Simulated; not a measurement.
# B2N2Ce3Ni2, PBE: a self-consistent calculation at fixed positions

Program: an electronic-structure code (development build), plane waves with its own PAW datasets. The cell is a crystal's, with a point defect. It was generated, and needn't be a real material.

## Input

Lengths are in Å, energies in eV and positions fractional. Keys for the starting density, mixing and convergence are left out.

```yaml
crystal:
  lattice:
    - [0.023823, 3.677438, 0.057669]
    - [3.670115, 0.023823, -0.014407]
    - [1.887762, 1.687342, -10.108186]
  atoms:
    - { symbol: B, position: [0.229377, 0.185983, 0.608592] }
    - { symbol: B, position: [0.782176, 0.841751, 0.368813] }
    - { symbol: "N", position: [0.889013, 0.927025, 0.236198] }
    - { symbol: Ce, position: [0.424596, 0.3549, 0.236569] }
    - { symbol: Ce, position: [0.597893, 0.608213, 0.750824] }
    - { symbol: "N", position: [0.470231, 0.536907, 0.994806] }
    - { symbol: Ce, position: [0.930586, 0.965595, 0.014155] }
    - { symbol: Ni, position: [0.258155, 0.758042, 0.49691] }
    - { symbol: Ni, position: [0.770034, 0.308799, 0.490809] }
kpoints:
  mp_grid: { grid: [5, 5, 2], shift: [0.5, 0.5, 0.5] }
magnetization:
  spin_polarized: false
scf:
  occupations: { method: gaussian, width: 0.2127 }
  lower_state_search: "off"
hamiltonian:
  pseudopotentials: { kind: paw }
  xc: pbe
total_charge: 1
basis:
  ecutwfc: 420
```

## Result

- Free energy: -32506.6013 eV per cell, -3611.8446 eV per atom (its zero depends on the PAW datasets)
- Energy extrapolated to zero smearing: -32506.4355 eV per cell
- Valence electrons: 87
- k-points at the start of the run: 25
- Spin: not polarised

Electrons near each atom are the smooth valence density's integral over a sphere (radii in Å: B 1.15, N 1.02, Ce 1.40, Ni 1.38). The spheres may overlap, only waves up to 11 Å⁻¹ are summed, and the values aren't ionic charges.

| Atom | Electrons |
|---|---|
| B 1 | 2.59 |
| B 2 | 3.63 |
| N 3 | 5.19 |
| Ce 4 | 9.43 |
| Ce 5 | 9.27 |
| N 6 | 4.74 |
| Ce 7 | 9.41 |
| Ni 8 | 17.82 |
| Ni 9 | 17.80 |

Long-wave Fourier components of the smooth valence density, as its integral over the cell times exp(-iG·r), in electrons:

| h k l | d, Å | Re | Im |
|---|---|---|---|
| 0 0 1 | 10.126 | -22.0 | -7.24 |
| 0 0 2 | 5.063 | 24.4 | -0.84 |
| 1 0 0 | 3.637 | -4.12 | 4.89 |
| 0 1 1 | 3.616 | 0.22 | -3.83 |
| 0 1 0 | 3.606 | -5.76 | 3.73 |
| 1 0 1 | 3.597 | -0.64 | -1.22 |
| 0 0 3 | 3.375 | -19.7 | -0.62 |
| 1 0 -1 | 3.272 | -0.30 | 4.97 |
| 0 1 2 | 3.235 | -1.00 | 0.24 |
| 0 1 -1 | 3.213 | 9.00 | 5.62 |
| 1 0 2 | 3.186 | 4.23 | -2.60 |
| 1 0 -2 | 2.766 | 8.38 | -1.38 |
| 0 1 3 | 2.731 | 9.30 | 3.99 |
| 0 1 -2 | 2.708 | 0.21 | 2.81 |

This state isn't known to be the ground state.
